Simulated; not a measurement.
# PbNiLa, HSE06: a self-consistent calculation at fixed positions

Program: an electronic-structure code (development build), plane waves with its own PAW datasets. The cell is a known structure type with other elements put in, then strained and with its atoms displaced. It was generated, and needn't be a real material.

## Input

Lengths are in Å, energies in eV and positions fractional. Keys for the starting density, mixing and convergence are left out.

```yaml
crystal:
  lattice:
    - [0.002777, 3.284538, 3.290813]
    - [3.288995, 0.000225, 3.293365]
    - [3.293431, 3.291526, -0.004212]
  atoms:
    - { symbol: Pb, position: [0.941691, 0.001674, 0.062364] }
    - { symbol: Ni, position: [0.367188, 0.220754, 0.261176], spin: 2.0 }
    - { symbol: La, position: [0.492018, 0.516663, 0.51705] }
kpoints:
  mp_grid: { grid: [3, 3, 3], shift: [0, 0, 0] }
magnetization:
  spin_polarized: true
scf:
  occupations: { method: fermi_dirac }
hamiltonian:
  pseudopotentials: { kind: paw }
  xc: hse06
basis:
  ecutwfc: 420
```

## Result

The hybrid ran on the mesh above. Its free energy and density were then corrected to a 5×5×5 mesh, by adding the change that a PBE run showed between the two meshes.

- Free energy: -24002.4085 eV per cell, -8000.8028 eV per atom (its zero depends on the PAW datasets)
- Valence electrons: 43
- k-points at the start of the run: 14
- Spin: collinear, with every site's spin moment under 0.01 μB

Electrons near each atom are the smooth valence density's integral over a sphere (radii in Å: Pb 1.40, Ni 1.38, La 1.40). The spheres may overlap, only waves up to 11 Å⁻¹ are summed, and the values aren't ionic charges.

| Atom | Electrons |
|---|---|
| Pb 1 | 12.41 |
| Ni 2 | 18.12 |
| La 3 | 8.32 |

Long-wave Fourier components of the smooth valence density, as its integral over the cell times exp(-iG·r), in electrons:

| h k l | d, Å | Re | Im |
|---|---|---|---|
| 0 0 1 | 3.806 | 1.97 | -18.0 |
| 1 1 1 | 3.799 | 12.6 | 12.8 |
| 0 1 0 | 3.799 | 6.52 | -14.4 |
| 1 0 0 | 3.795 | -7.14 | -8.16 |
| 1 1 0 | 3.294 | 0.15 | 10.1 |
| 0 1 1 | 3.290 | -2.15 | -5.81 |
| 1 0 1 | 3.288 | 2.94 | 9.83 |
| 0 1 -1 | 2.329 | 18.8 | 5.00 |
| 1 0 -1 | 2.328 | 15.5 | -3.27 |
| 1 1 2 | 2.328 | 16.2 | -10.4 |
| 1 2 1 | 2.327 | 18.3 | -5.87 |
| 2 1 1 | 2.325 | 9.79 | -10.0 |
| 1 -1 0 | 2.323 | 14.3 | -7.08 |
| 1 1 -1 | 1.988 | -3.22 | -6.45 |

This state isn't known to be the ground state.
